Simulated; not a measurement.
# VIr3, a composed functional: a self-consistent calculation at fixed positions

Program: an electronic-structure code (development build), plane waves with its own PAW datasets. The cell is a known structure type with other elements put in, then strained and with its atoms displaced. It was generated, and needn't be a real material.

## Input

Lengths are in Å, energies in eV and positions fractional. Keys for the starting density, mixing and convergence are left out.

```yaml
crystal:
  lattice:
    - [3.810673, 0.045088, 0.062346]
    - [0.045088, 3.869895, -0.052561]
    - [0.062346, -0.052561, 3.831323]
  atoms:
    - { symbol: V, position: [0.969931, 0.007125, 0.046037], spin: 2.0 }
    - { symbol: Ir, position: [0.965377, 0.418677, 0.469174], spin: 1.0 }
    - { symbol: Ir, position: [0.413177, 0.038784, 0.467016], spin: 1.0 }
    - { symbol: Ir, position: [0.483478, 0.458, 0.089306], spin: 1.0 }
kpoints:
  mp_grid: { grid: [3, 3, 3], shift: [0, 0, 0] }
magnetization:
  spin_polarized: true
scf:
  occupations: { method: fermi_dirac }
hamiltonian:
  pseudopotentials: { kind: paw }
  xc:
    exchange: pbe
    correlation: pbe
    exx: { coeff: 0.189, omega: 0.261 }
basis:
  ecutwfc: 420
```

## Result

The hybrid ran on the mesh above. Its free energy and density were then corrected to a 5×5×5 mesh, by adding the change that a PBE run showed between the two meshes.

- Free energy: -38718.4056 eV per cell, -9679.6014 eV per atom (its zero depends on the PAW datasets)
- Valence electrons: 64
- k-points at the start of the run: 14
- Spin: collinear, with every site's spin moment under 0.01 μB

Electrons near each atom are the smooth valence density's integral over a sphere (radii in Å: V 1.40, Ir 1.40). The spheres may overlap, only waves up to 11 Å⁻¹ are summed, and the values aren't ionic charges.

| Atom | Electrons |
|---|---|
| V 1 | 12.89 |
| Ir 2 | 16.82 |
| Ir 3 | 16.86 |
| Ir 4 | 16.73 |

Long-wave Fourier components of the smooth valence density, as its integral over the cell times exp(-iG·r), in electrons:

| h k l | d, Å | Re | Im |
|---|---|---|---|
| 0 1 0 | 3.868 | -0.80 | -12.5 |
| 0 0 1 | 3.829 | -4.13 | -14.1 |
| 1 0 0 | 3.808 | -1.02 | -3.09 |
| 0 1 -1 | 2.760 | 1.84 | 2.02 |
| 1 1 0 | 2.747 | 0.77 | -4.41 |
| 1 0 1 | 2.746 | -2.11 | 5.77 |
| 0 1 1 | 2.684 | -3.36 | 6.07 |
| 1 -1 0 | 2.682 | 1.45 | -3.32 |
| 1 0 -1 | 2.656 | -0.67 | 0.84 |
| 1 -1 1 | 2.242 | 22.0 | 0.18 |
| 1 1 1 | 2.236 | 23.1 | 6.52 |
| 1 1 -1 | 2.228 | 22.4 | 12.2 |
| 1 -1 -1 | 2.154 | 22.2 | 6.07 |
| 0 2 0 | 1.934 | 17.3 | 4.17 |

This state isn't known to be the ground state.
